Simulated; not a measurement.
# ThPd2Ge2, a composed functional: a self-consistent calculation at fixed positions

Program: an electronic-structure code (development build), plane waves with its own PAW datasets. The cell matches entry 1539345 of the Crystallography Open Database, at 1.037 times its volume per atom.

## Input

Lengths are in Å, energies in eV and positions fractional. Keys for the starting density, mixing and convergence are left out.

```yaml
crystal:
  lattice:
    - [-2.17340409, 2.17340409, 5.11293945]
    - [2.17340409, -2.17340409, 5.11293945]
    - [2.17340409, 2.17340409, -5.11293945]
  atoms:
    - { symbol: Th, position: [0.0, 0.0, 0.0] }
    - { symbol: Pd, position: [0.75, 0.25, 0.5] }
    - { symbol: Pd, position: [0.25, 0.75, 0.5] }
    - { symbol: Ge, position: [0.375, 0.375, 0.0] }
    - { symbol: Ge, position: [0.625, 0.625, 0.0] }
kpoints:
  mp_grid: { grid: [5, 5, 6], shift: [0.0, 0.0, 0.0] }
magnetization:
  spin_polarized: false
scf:
  occupations: { method: fermi_dirac }
  lower_state_search: "off"
hamiltonian:
  pseudopotentials: { kind: paw }
  xc: { exchange: r2scan, correlation: pbesol }
basis:
  ecutwfc: 500
```

## Result

- Free energy: -35868.8992 eV per cell, -7173.7798 eV per atom (its zero depends on the PAW datasets)
- Energy extrapolated to zero smearing: -35868.8623 eV per cell
- Valence electrons: 76
- k-points at the start of the run: 48
- Spin: not polarised

Electrons near each atom are the smooth valence density's integral over a sphere (radii in Å: Th 1.40, Pd 1.40, Ge 1.40). The spheres may overlap, only waves up to 11 Å⁻¹ are summed, and the values aren't ionic charges.

| Atom | Electrons |
|---|---|
| Th 1 | 8.38 |
| Pd 2 | 17.54 |
| Pd 3 | 17.54 |
| Ge 4 | 13.25 |
| Ge 5 | 13.25 |

Long-wave Fourier components of the smooth valence density, as its integral over the cell times exp(-iG·r), in electrons:

| h k l | d, Å | Re | Im |
|---|---|---|---|
| 1 1 -1 | 5.113 | -23.0 | 0.00 |
| 0 1 0 | 4.000 | -9.81 | 0.00 |
| 0 1 -1 | 4.000 | -9.81 | 0.00 |
| 1 0 0 | 4.000 | -9.81 | 0.00 |
| 1 0 -1 | 4.000 | -9.81 | 0.00 |
| 0 0 1 | 3.074 | -0.36 | 0.00 |
| 1 -1 0 | 3.074 | -0.36 | 0.00 |
| 2 1 -2 | 2.682 | 15.7 | 0.00 |
| 1 2 -2 | 2.682 | 15.7 | 0.00 |
| 1 2 -1 | 2.682 | 15.7 | 0.00 |
| 2 1 -1 | 2.682 | 15.7 | 0.00 |
| 0 2 -1 | 2.634 | 23.6 | 0.00 |
| 1 1 0 | 2.634 | 23.6 | 0.00 |
| 1 1 -2 | 2.634 | 23.6 | 0.00 |

This state isn't known to be the ground state.
